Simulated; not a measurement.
# Cs2Pr2Se4, PBE +U: a self-consistent calculation at fixed positions

Program: an electronic-structure code (development build), plane waves with its own PAW datasets. The cell is a known structure type with other elements put in, at an estimated volume. It was generated, and needn't be a real material.

## Input

Lengths are in Å, energies in eV and positions fractional. Keys for the starting density, mixing and convergence are left out.

```yaml
crystal:
  lattice:
    - [2.14764023, 3.71981823, 0.0]
    - [-2.14764023, 3.71981823, 0.0]
    - [0.0, 0.0, 17.06985766]
  atoms:
    - { symbol: Cs, position: [0.3333, 0.3334, 0.25] }
    - { symbol: Cs, position: [0.6666, 0.6667, 0.75] }
    - { symbol: Pr, position: [0.0, 0.0, 0.0], spin: 2.0 }
    - { symbol: Pr, position: [0.0, 0.0, 0.5], spin: -2.0 }
    - { symbol: Se, position: [0.3333, 0.3334, 0.59251] }
    - { symbol: Se, position: [0.6666, 0.6667, 0.09251] }
    - { symbol: Se, position: [0.3333, 0.3334, 0.90749] }
    - { symbol: Se, position: [0.6667, 0.6667, 0.40749] }
kpoints:
  mp_grid: { grid: [5, 5, 1], shift: [0.0, 0.0, 0.0] }
magnetization:
  spin_polarized: true
scf:
  occupations: { method: cold, width: 0.0534 }
hamiltonian:
  pseudopotentials: { kind: paw }
  xc: pbe
  hubbard:
    projectors: all-electron-ortho-atomic
    sites: [{ species: Pr, l: f, u_eff: 5.88 }]
basis:
  ecutwfc: 420
```

## Result

- Free energy: -47099.3586 eV per cell, -5887.4198 eV per atom (its zero depends on the PAW datasets)
- Energy extrapolated to zero smearing: -47099.3586 eV per cell
- Valence electrons: 108
- k-points at the start of the run: 13
- Spin: collinear
- Total spin moment of the cell: about 0.0 μB

Electrons near each atom are the smooth valence density's integral over a sphere (radii in Å: Cs 1.40, Pr 1.40, Se 1.40). The spheres may overlap, only waves up to 11 Å⁻¹ are summed, and the values aren't ionic charges. The spin moments are the program's own, from other spheres that don't overlap.

| Atom | Electrons | Spin moment, μB |
|---|---|---|
| Cs 1 | 6.72 | 0.00 |
| Cs 2 | 6.72 | 0.00 |
| Pr 3 | 10.30 | 1.98 |
| Pr 4 | 10.30 | -1.98 |
| Se 5 | 15.11 | 0.02 |
| Se 6 | 15.11 | -0.02 |
| Se 7 | 15.11 | -0.02 |
| Se 8 | 15.11 | 0.02 |

Long-wave Fourier components of the smooth valence density, as the integral over the cell of the density times exp(-iG·r), in electrons:

| h k l | d, Å | Re | Im |
|---|---|---|---|
| 0 0 2 | 8.535 | 31.9 | 0.00 |
| 0 0 4 | 4.268 | -10.0 | 0.00 |
| 0 1 0 | 3.720 | -14.9 | 0.01 |
| 1 0 0 | 3.720 | -14.9 | -0.01 |
| 1 1 0 | 3.720 | -14.9 | 0.00 |
| 0 1 1 | 3.635 | 16.1 | -0.01 |
| 0 1 -1 | 3.635 | -16.1 | 0.01 |
| 1 0 1 | 3.635 | 16.1 | 0.00 |
| 1 0 -1 | 3.635 | -16.1 | 0.00 |
| 1 1 1 | 3.635 | -16.1 | 0.00 |
| 1 1 -1 | 3.635 | 16.1 | -0.01 |
| 0 1 2 | 3.410 | 7.51 | 0.00 |
| 0 1 -2 | 3.410 | 7.51 | 0.00 |
| 1 0 2 | 3.410 | 7.51 | 0.01 |

This state isn't known to be the ground state. An open f shell has many self-consistent states, and a run often ends in a higher one.
